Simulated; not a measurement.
# Ca2ZrTeCl6, r2SCAN: a self-consistent calculation at fixed positions

Program: an electronic-structure code (development build), plane waves with its own PAW datasets. The cell is a known structure type with other elements put in, at an estimated volume. It was generated, and needn't be a real material.

## Input

Lengths are in Å, energies in eV and positions fractional. Keys for the starting density, mixing and convergence are left out.

```yaml
crystal:
  lattice:
    - [6.789259, 0.0, 0.0]
    - [-3.394629, 5.879679, 0.0]
    - [-3.394629, 1.959893, 6.058967]
  atoms:
    - { symbol: Ca, position: [0.29, 0.71, 0.87] }
    - { symbol: Ca, position: [0.76, 0.24, 0.28] }
    - { symbol: Zr, position: [0.993, 0.007, 0.979] }
    - { symbol: Te, position: [0.5, 0.5, 0.5] }
    - { symbol: Cl, position: [0.126, 0.278, 0.231] }
    - { symbol: Cl, position: [0.722, 0.617, 0.231] }
    - { symbol: Cl, position: [0.383, 0.874, 0.231] }
    - { symbol: Cl, position: [0.228, 0.386, 0.728] }
    - { symbol: Cl, position: [0.614, 0.114, 0.728] }
    - { symbol: Cl, position: [0.886, 0.772, 0.728] }
kpoints:
  mp_grid: { grid: [3, 3, 3], shift: [0.0, 0.0, 0.0] }
magnetization:
  spin_polarized: false
scf:
  occupations: { method: fermi_dirac }
  lower_state_search: "off"
hamiltonian:
  pseudopotentials: { kind: paw }
  xc: r2scan
basis:
  ecutwfc: 500
```

## Result

- Free energy: -21345.6725 eV per cell, -2134.5672 eV per atom (its zero depends on the PAW datasets)
- Energy extrapolated to zero smearing: -21345.5862 eV per cell
- Valence electrons: 90
- k-points at the start of the run: 6
- Spin: not polarised

Electrons near each atom are the smooth valence density's integral over a sphere (radii in Å: Ca 1.40, Zr 1.40, Te 1.40, Cl 1.28). The spheres may overlap, only waves up to 11 Å⁻¹ are summed, and the values aren't ionic charges.

| Atom | Electrons |
|---|---|
| Ca 1 | 8.46 |
| Ca 2 | 8.48 |
| Zr 3 | 9.99 |
| Te 4 | 14.34 |
| Cl 5 | 6.35 |
| Cl 6 | 6.35 |
| Cl 7 | 6.35 |
| Cl 8 | 6.33 |
| Cl 9 | 6.33 |
| Cl 10 | 6.33 |

Long-wave Fourier components of the smooth valence density, as its integral over the cell times exp(-iG·r), in electrons:

| h k l | d, Å | Re | Im |
|---|---|---|---|
| 0 0 1 | 6.059 | -0.30 | -0.73 |
| 1 -1 -1 | 5.594 | -5.97 | -0.20 |
| 0 1 0 | 5.594 | -5.97 | -0.20 |
| 1 0 0 | 5.594 | -5.97 | 0.20 |
| 1 0 -1 | 4.937 | 11.2 | -7.79 |
| 0 1 1 | 4.937 | 11.2 | 7.79 |
| 1 -1 0 | 4.937 | 11.2 | 7.79 |
| 1 -1 -2 | 3.595 | 24.3 | 4.59 |
| 0 1 -1 | 3.595 | 24.3 | 4.59 |
| 1 0 1 | 3.595 | 24.3 | -4.59 |
| 1 1 0 | 3.395 | 17.6 | 0.21 |
| 1 -2 -1 | 3.395 | 17.6 | 0.21 |
| 2 -1 -1 | 3.395 | 17.6 | -0.21 |
| 1 0 -2 | 3.092 | -7.16 | -4.90 |

This state isn't known to be the ground state.
